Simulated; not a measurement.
# F8H2K4, a composed functional: a self-consistent calculation at fixed positions

Program: an electronic-structure code (development build), plane waves with its own PAW datasets. The cell is a known structure type with other elements put in, then strained and with its atoms displaced. It was generated, and needn't be a real material.

## Input

Lengths are in Å, energies in eV and positions fractional. Keys for the starting density, mixing and convergence are left out.

```yaml
crystal:
  lattice:
    - [0.009028, 6.053753, -0.058043]
    - [6.196907, -3.017715, -0.034008]
    - [3.381927, 0.069518, -7.0658]
  atoms:
    - { symbol: F, position: [0.29477, 0.64619, 0.619282] }
    - { symbol: F, position: [0.649932, 0.355726, 0.35937] }
    - { symbol: H, position: [0.171655, 0.339447, 0.770157] }
    - { symbol: H, position: [0.822193, 0.620521, 0.216346] }
    - { symbol: F, position: [0.114159, 0.16555, 0.639829] }
    - { symbol: F, position: [0.901814, 0.814741, 0.370253] }
    - { symbol: F, position: [0.407416, 0.30932, 0.901326] }
    - { symbol: F, position: [0.127665, 0.750757, 0.049468] }
    - { symbol: F, position: [0.654851, 0.691257, 0.114157] }
    - { symbol: F, position: [0.889006, 0.239595, 0.977919] }
    - { symbol: K, position: [0.805818, 0.680599, 0.726157] }
    - { symbol: K, position: [0.162121, 0.303147, 0.261316] }
    - { symbol: K, position: [0.544462, 0.020077, 0.783317] }
    - { symbol: K, position: [0.461426, 0.972897, 0.250238] }
kpoints:
  mp_grid: { grid: [4, 3, 3], shift: [0.0, 0.5, 0.5] }
magnetization:
  spin_polarized: false
scf:
  occupations: { method: fermi_dirac }
  lower_state_search: "off"
hamiltonian:
  pseudopotentials: { kind: paw }
  xc: { exchange: b88, correlation: pbe }
basis:
  ecutwfc: 420
```

## Result

- Free energy: -12680.0718 eV per cell, -905.7194 eV per atom (its zero depends on the PAW datasets)
- Energy extrapolated to zero smearing: -12679.7691 eV per cell
- Valence electrons: 94
- k-points at the start of the run: 19
- Spin: not polarised

Electrons near each atom are the smooth valence density's integral over a sphere (radii in Å: F 0.96, H 0.66, K 1.40). The spheres may overlap, only waves up to 11 Å⁻¹ are summed, and the values aren't ionic charges.

| Atom | Electrons |
|---|---|
| F 1 | 6.56 |
| F 2 | 6.58 |
| H 3 | 0.29 |
| H 4 | 0.38 |
| F 5 | 6.57 |
| F 6 | 6.55 |
| F 7 | 6.57 |
| F 8 | 6.56 |
| F 9 | 6.57 |
| F 10 | 6.54 |
| K 11 | 7.84 |
| K 12 | 7.81 |
| K 13 | 7.80 |
| K 14 | 7.81 |

Long-wave Fourier components of the smooth valence density, as its integral over the cell times exp(-iG·r), in electrons:

| h k l | d, Å | Re | Im |
|---|---|---|---|
| 0 0 1 | 7.030 | 5.77 | -2.21 |
| 0 1 1 | 5.776 | 1.99 | -1.76 |
| 0 1 0 | 5.566 | 1.46 | 0.35 |
| 1 -1 0 | 5.330 | 5.38 | -3.05 |
| 1 0 0 | 5.306 | -1.78 | 0.61 |
| 1 0 1 | 4.788 | 0.68 | 1.29 |
| 1 -1 -1 | 4.712 | -1.30 | 0.46 |
| 1 -1 1 | 3.898 | -8.97 | 0.55 |
| 1 0 -1 | 3.837 | -6.44 | 2.73 |
| 0 1 2 | 3.831 | 10.6 | 2.71 |
| 0 1 -1 | 3.651 | -2.18 | -2.73 |
| 0 0 2 | 3.515 | -11.9 | -0.70 |
| 1 1 1 | 3.411 | -4.64 | -0.37 |
| 1 -2 -1 | 3.396 | -8.52 | -2.98 |

This state isn't known to be the ground state.
